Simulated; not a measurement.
# Pb4Br8, LDA: a self-consistent calculation at fixed positions

Program: an electronic-structure code (development build), plane waves with its own PAW datasets. The cell matches entry 9009196 of the Crystallography Open Database, at 0.995 times its volume per atom.

## Input

Lengths are in Å, energies in eV and positions fractional. Keys for the starting density, mixing and convergence are left out.

```yaml
crystal:
  lattice:
    - [9.45003938, 0.0, 0.0]
    - [0.0, 8.05439655, 0.0]
    - [0.0, 0.0, 4.75896236]
  atoms:
    - { symbol: Pb, position: [0.087, 0.265, 0.25] }
    - { symbol: Pb, position: [0.913, 0.735, 0.75] }
    - { symbol: Pb, position: [0.587, 0.235, 0.75] }
    - { symbol: Pb, position: [0.413, 0.765, 0.25] }
    - { symbol: Br, position: [0.07, 0.86, 0.25] }
    - { symbol: Br, position: [0.93, 0.14, 0.75] }
    - { symbol: Br, position: [0.57, 0.64, 0.75] }
    - { symbol: Br, position: [0.43, 0.36, 0.25] }
    - { symbol: Br, position: [0.83, 0.48, 0.25] }
    - { symbol: Br, position: [0.17, 0.52, 0.75] }
    - { symbol: Br, position: [0.33, 0.02, 0.75] }
    - { symbol: Br, position: [0.67, 0.98, 0.25] }
kpoints:
  mp_grid: { grid: [2, 3, 4], shift: [0.0, 0.0, 0.0] }
magnetization:
  spin_polarized: false
scf:
  occupations: { method: methfessel_paxton, width: 0.1629 }
  lower_state_search: "off"
hamiltonian:
  pseudopotentials: { kind: paw }
  xc: lda
basis:
  ecutwfc: 420
```

## Result

- Free energy: -67970.4096 eV per cell, -5664.2008 eV per atom (its zero depends on the PAW datasets)
- Energy extrapolated to zero smearing: -67970.4096 eV per cell
- Valence electrons: 112
- k-points at the start of the run: 12
- Spin: not polarised

Electrons near each atom are the smooth valence density's integral over a sphere (radii in Å: Pb 1.40, Br 1.40). The spheres may overlap, only waves up to 11 Å⁻¹ are summed, and the values aren't ionic charges.

| Atom | Electrons |
|---|---|
| Pb 1 | 11.78 |
| Pb 2 | 11.78 |
| Pb 3 | 11.78 |
| Pb 4 | 11.78 |
| Br 5 | 6.04 |
| Br 6 | 6.04 |
| Br 7 | 6.04 |
| Br 8 | 6.04 |
| Br 9 | 6.01 |
| Br 10 | 6.01 |
| Br 11 | 6.01 |
| Br 12 | 6.01 |

Long-wave Fourier components of the smooth valence density, as its integral over the cell times exp(-iG·r), in electrons:

| h k l | d, Å | Re | Im |
|---|---|---|---|
| 1 1 0 | 6.130 | -1.51 | 0.00 |
| 1 -1 0 | 6.130 | -1.51 | 0.00 |
| 2 0 0 | 4.725 | 21.1 | 0.00 |
| 1 0 1 | 4.250 | -12.1 | 0.00 |
| 1 0 -1 | 4.250 | 12.1 | 0.00 |
| 2 1 0 | 4.075 | -21.4 | 0.00 |
| 2 -1 0 | 4.075 | 21.4 | 0.00 |
| 0 2 0 | 4.027 | -23.6 | 0.00 |
| 1 1 1 | 3.759 | -20.3 | 0.00 |
| 1 1 -1 | 3.759 | 20.3 | 0.00 |
| 1 -1 1 | 3.759 | 20.3 | 0.00 |
| 1 -1 -1 | 3.759 | -20.3 | 0.00 |
| 1 2 0 | 3.705 | 6.59 | 0.00 |
| 1 -2 0 | 3.705 | -6.59 | 0.00 |

This state isn't known to be the ground state.
